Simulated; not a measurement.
# Te2, r2SCAN: a self-consistent calculation at fixed positions

Program: an electronic-structure code (development build), plane waves with its own PAW datasets. The system is an isolated atom, molecule or cluster in a periodic box.

## Input

Lengths are in Å, energies in eV and positions fractional. Keys for the starting density, mixing and convergence are left out.

```yaml
crystal:
  lattice:
    - [10.397443, 0.0, 0.0]
    - [0.0, 11.496645, 0.0]
    - [0.0, 0.0, 11.183731]
  atoms:
    - { symbol: Te, position: [0.135109, 0.685871, 0.139771] }
    - { symbol: Te, position: [0.997719, 0.71382, 0.320201] }
kpoints:
  mp_grid: { grid: [1, 1, 1], shift: [0.0, 0.0, 0.0] }
magnetization:
  spin_polarized: false
scf:
  occupations: { method: fermi_dirac }
  lower_state_search: "off"
hamiltonian:
  pseudopotentials: { kind: paw }
  xc: r2scan
basis:
  ecutwfc: 500
```

## Result

- Free energy: -13987.8009 eV per cell, -6993.9004 eV per atom (its zero depends on the PAW datasets)
- Energy extrapolated to zero smearing: -13987.6623 eV per cell
- Valence electrons: 32
- k-points at the start of the run: 1
- Spin: not polarised

Electrons near each atom are the smooth valence density's integral over a sphere (radii in Å: Te 1.40). The spheres may overlap, only waves up to 11 Å⁻¹ are summed, and the values aren't ionic charges.

| Atom | Electrons |
|---|---|
| Te 1 | 14.06 |
| Te 2 | 14.06 |

Long-wave Fourier components of the smooth valence density, as its integral over the cell times exp(-iG·r), in electrons:

| h k l | d, Å | Re | Im |
|---|---|---|---|
| 0 1 0 | 11.497 | -9.44 | 29.0 |
| 0 0 1 | 11.184 | 3.23 | -25.6 |
| 1 0 0 | 10.397 | 25.2 | -11.2 |
| 0 1 1 | 8.016 | 21.0 | 9.91 |
| 0 1 -1 | 8.016 | -25.5 | -4.88 |
| 1 1 0 | 7.712 | 2.78 | 27.2 |
| 1 -1 0 | 7.712 | -16.9 | -18.7 |
| 1 0 1 | 7.615 | -8.23 | -27.4 |
| 1 0 -1 | 7.615 | 8.15 | 13.5 |
| 1 1 1 | 6.349 | 27.0 | 0.64 |
| 1 1 -1 | 6.349 | -16.7 | 3.86 |
| 1 -1 1 | 6.349 | -22.7 | 15.8 |
| 1 -1 -1 | 6.349 | 8.52 | -9.86 |
| 0 2 0 | 5.748 | -21.4 | -15.6 |

This state isn't known to be the ground state.
